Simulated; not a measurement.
# Pb4Co2Te2O11Se, RPBE: a self-consistent calculation at fixed positions

Program: an electronic-structure code (development build), plane waves with its own PAW datasets. The cell is a crystal's, with a point defect. It was generated, and needn't be a real material.

## Input

Lengths are in Å, energies in eV and positions fractional. Keys for the starting density, mixing and convergence are left out.

```yaml
crystal:
  lattice:
    - [-0.17087, 5.198014, 7.886882]
    - [2.816389, -3.019956, 4.180756]
    - [2.873112, 2.962882, -4.261247]
  atoms:
    - { symbol: Pb, position: [0.128922, 0.627657, 0.376692] }
    - { symbol: Pb, position: [0.628288, 0.130669, 0.866106] }
    - { symbol: Pb, position: [0.379643, 0.862022, 0.122881] }
    - { symbol: Pb, position: [0.876205, 0.364611, 0.616136] }
    - { symbol: Co, position: [0.999575, 0.999899, 0.995623] }
    - { symbol: Co, position: [0.501131, 0.511567, 0.502295] }
    - { symbol: Te, position: [0.254424, 0.252406, 0.755756] }
    - { symbol: Te, position: [0.747892, 0.747293, 0.245289] }
    - { symbol: O, position: [0.138211, 0.135295, 0.394307] }
    - { symbol: O, position: [0.629758, 0.611937, 0.881066] }
    - { symbol: O, position: [0.135507, 0.608905, 0.872127] }
    - { symbol: O, position: [0.634259, 0.117499, 0.361538] }
    - { symbol: O, position: [0.37478, 0.374065, 0.106981] }
    - { symbol: O, position: [0.872283, 0.872582, 0.615437] }
    - { symbol: O, position: [0.379196, 0.893675, 0.635572] }
    - { symbol: O, position: [0.874492, 0.3951, 0.145825] }
    - { symbol: O, position: [0.130268, 0.131321, 0.862484] }
    - { symbol: O, position: [0.629279, 0.627456, 0.369816] }
    - { symbol: Se, position: [0.371165, 0.36172, 0.615232] }
    - { symbol: O, position: [0.870964, 0.874066, 0.131842] }
kpoints:
  mp_grid: { grid: [2, 4, 4], shift: [0.5, 0.0, 0.0] }
magnetization:
  spin_polarized: false
scf:
  occupations: { method: cold, width: 0.1142 }
  lower_state_search: "off"
hamiltonian:
  pseudopotentials: { kind: paw }
  xc: rpbe
basis:
  ecutwfc: 420
```

## Result

- Free energy: -83642.6747 eV per cell, -4182.1337 eV per atom (its zero depends on the PAW datasets)
- Energy extrapolated to zero smearing: -83642.6892 eV per cell
- Valence electrons: 204
- k-points at the start of the run: 16
- Spin: not polarised

Electrons near each atom are the smooth valence density's integral over a sphere (radii in Å: Pb 1.40, Co 1.39, Te 1.40, O 0.95, Se 1.40). The spheres may overlap, only waves up to 11 Å⁻¹ are summed, and the values aren't ionic charges.

| Atom | Electrons |
|---|---|
| Pb 1 | 11.81 |
| Pb 2 | 11.83 |
| Pb 3 | 11.84 |
| Pb 4 | 11.74 |
| Co 5 | 16.49 |
| Co 6 | 17.00 |
| Te 7 | 15.95 |
| Te 8 | 15.17 |
| O 9 | 5.76 |
| O 10 | 5.75 |
| O 11 | 5.74 |
| O 12 | 5.70 |
| O 13 | 5.78 |
| O 14 | 5.71 |
| O 15 | 5.73 |
| O 16 | 5.72 |
| O 17 | 5.70 |
| O 18 | 5.70 |
| Se 19 | 16.28 |
| O 20 | 5.67 |

Long-wave Fourier components of the smooth valence density, as its integral over the cell times exp(-iG·r), in electrons:

| h k l | d, Å | Re | Im |
|---|---|---|---|
| 1 0 0 | 8.798 | -7.76 | -6.52 |
| 1 1 -1 | 5.074 | 7.47 | -4.48 |
| 0 1 0 | 4.902 | -6.55 | -6.32 |
| 0 0 1 | 4.894 | -6.86 | 6.12 |
| 0 1 -1 | 4.821 | -0.70 | 6.86 |
| 1 0 -1 | 4.726 | 0.79 | 8.07 |
| 1 1 0 | 4.597 | 2.69 | 7.25 |
| 2 0 0 | 4.399 | 1.14 | 8.33 |
| 2 1 -1 | 4.066 | 25.8 | -2.12 |
| 1 -1 0 | 4.024 | 41.1 | 1.33 |
| 1 0 1 | 3.936 | 40.8 | 0.01 |
| 1 -1 1 | 3.699 | -3.79 | 5.66 |
| 2 0 -1 | 3.686 | 4.52 | -5.77 |
| 2 1 0 | 3.561 | 6.27 | -1.35 |

This state isn't known to be the ground state.
